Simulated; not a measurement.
# Cs2Ag2Sb4, HSE06: a self-consistent calculation at fixed positions

Program: an electronic-structure code (development build), plane waves with its own PAW datasets. The cell is a known structure type with other elements put in, at an estimated volume. It was generated, and needn't be a real material.

## Input

Lengths are in Å, energies in eV and positions fractional. Keys for the starting density, mixing and convergence are left out.

```yaml
crystal:
  lattice:
    - [0.0, 4.467606, 0.0]
    - [9.712823, -2.233803, 0.0]
    - [0.0, 0.0, -5.806901]
  atoms:
    - { symbol: Cs, position: [0.583, 0.166, 0.75] }
    - { symbol: Cs, position: [0.417, 0.834, 0.25] }
    - { symbol: Ag, position: [0.2, 0.4, 0.25] }
    - { symbol: Ag, position: [0.8, 0.6, 0.75] }
    - { symbol: Sb, position: [0.929, 0.858, 0.75] }
    - { symbol: Sb, position: [0.071, 0.142, 0.25] }
    - { symbol: Sb, position: [0.22, 0.44, 0.75] }
    - { symbol: Sb, position: [0.78, 0.56, 0.25] }
kpoints:
  mp_grid: { grid: [3, 1, 2], shift: [0, 0, 0] }
magnetization:
  spin_polarized: false
scf:
  occupations: { method: fermi_dirac, width: 0.0572 }
hamiltonian:
  pseudopotentials: { kind: paw }
  xc: hse06
basis:
  ecutwfc: 420
```

## Result

The hybrid ran on the mesh above. Its free energy and density were then corrected to a 4×2×3 mesh, by adding the change that a PBE run showed between the two meshes.

- Free energy: -52492.0579 eV per cell, -6561.5072 eV per atom (its zero depends on the PAW datasets)
- Valence electrons: 116
- k-points at the start of the run: 4
- Spin: not polarised

Electrons near each atom are the smooth valence density's integral over a sphere (radii in Å: Cs 1.40, Ag 1.40, Sb 1.40). The spheres may overlap, only waves up to 11 Å⁻¹ are summed, and the values aren't ionic charges.

| Atom | Electrons |
|---|---|
| Cs 1 | 6.73 |
| Cs 2 | 6.73 |
| Ag 3 | 18.25 |
| Ag 4 | 18.25 |
| Sb 5 | 13.03 |
| Sb 6 | 13.03 |
| Sb 7 | 13.03 |
| Sb 8 | 13.03 |

Long-wave Fourier components of the smooth valence density, as its integral over the cell times exp(-iG·r), in electrons:

| h k l | d, Å | Re | Im |
|---|---|---|---|
| 0 1 0 | 9.713 | -29.9 | 0.00 |
| 0 1 1 | 4.984 | -19.0 | 0.00 |
| 0 1 -1 | 4.984 | 19.0 | 0.00 |
| 0 2 0 | 4.856 | 16.5 | 0.00 |
| 1 0 0 | 4.354 | 25.4 | 0.00 |
| 1 -1 0 | 4.354 | 25.3 | 0.00 |
| 0 2 1 | 3.725 | 0.37 | 0.00 |
| 0 2 -1 | 3.725 | -0.37 | 0.00 |
| 1 1 0 | 3.677 | -29.4 | 0.00 |
| 1 -2 0 | 3.677 | -29.4 | 0.00 |
| 1 0 1 | 3.483 | -19.3 | 0.00 |
| 1 0 -1 | 3.483 | 19.3 | 0.00 |
| 1 -1 1 | 3.483 | 19.3 | 0.00 |
| 1 -1 -1 | 3.483 | -19.3 | 0.00 |

This state isn't known to be the ground state.
